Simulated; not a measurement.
# FeB2S4, r2SCAN: a self-consistent calculation at fixed positions

Program: an electronic-structure code (development build), plane waves with its own PAW datasets. The cell is a known structure type with other elements put in, at an estimated volume. It was generated, and needn't be a real material.

## Input

Lengths are in Å, energies in eV and positions fractional. Keys for the starting density, mixing and convergence are left out.

```yaml
crystal:
  lattice:
    - [3.422067, 0.0, 0.0]
    - [-1.711033, 2.9636, 0.0]
    - [0.0, 0.0, 11.29076]
  atoms:
    - { symbol: Fe, position: [0.0, 0.0, 0.5] }
    - { symbol: B, position: [0.3333, 0.6667, 0.2092] }
    - { symbol: B, position: [0.6667, 0.3333, 0.7908] }
    - { symbol: S, position: [0.3333, 0.6667, 0.8694] }
    - { symbol: S, position: [0.6667, 0.3333, 0.1306] }
    - { symbol: S, position: [0.3333, 0.6667, 0.3927] }
    - { symbol: S, position: [0.6667, 0.3333, 0.6073] }
kpoints:
  mp_grid: { grid: [6, 6, 2], shift: [0.0, 0.0, 0.5] }
magnetization:
  spin_polarized: false
scf:
  occupations: { method: methfessel_paxton, width: 0.041 }
  lower_state_search: "off"
hamiltonian:
  pseudopotentials: { kind: paw }
  xc: r2scan
basis:
  ecutwfc: 500
```

## Result

- Free energy: -8423.1387 eV per cell, -1203.3055 eV per atom (its zero depends on the PAW datasets)
- Energy extrapolated to zero smearing: -8423.1387 eV per cell
- Valence electrons: 46
- k-points at the start of the run: 21
- Spin: not polarised

Electrons near each atom are the smooth valence density's integral over a sphere (radii in Å: Fe 1.40, B 1.15, S 1.32). The spheres may overlap, only waves up to 11 Å⁻¹ are summed, and the values aren't ionic charges.

| Atom | Electrons |
|---|---|
| Fe 1 | 16.10 |
| B 2 | 2.48 |
| B 3 | 2.48 |
| S 4 | 5.28 |
| S 5 | 5.28 |
| S 6 | 5.52 |
| S 7 | 5.52 |

Long-wave Fourier components of the smooth valence density, as its integral over the cell times exp(-iG·r), in electrons:

| h k l | d, Å | Re | Im |
|---|---|---|---|
| 0 0 1 | 11.291 | -15.4 | 0.00 |
| 0 0 2 | 5.645 | 11.9 | 0.00 |
| 0 0 3 | 3.764 | -17.1 | 0.00 |
| 1 0 0 | 2.964 | 5.08 | 0.00 |
| 0 1 0 | 2.964 | 5.08 | 0.00 |
| 1 -1 0 | 2.964 | 5.08 | 0.00 |
| 0 1 1 | 2.866 | -9.84 | 0.00 |
| 0 1 -1 | 2.866 | -12.7 | 0.00 |
| 1 0 1 | 2.866 | -12.7 | 0.00 |
| 1 0 -1 | 2.866 | -9.84 | 0.00 |
| 1 -1 1 | 2.866 | -9.85 | 0.00 |
| 1 -1 -1 | 2.866 | -12.7 | 0.00 |
| 0 0 4 | 2.823 | 3.55 | 0.00 |
| 0 1 2 | 2.624 | 5.06 | 0.00 |

This state isn't known to be the ground state.
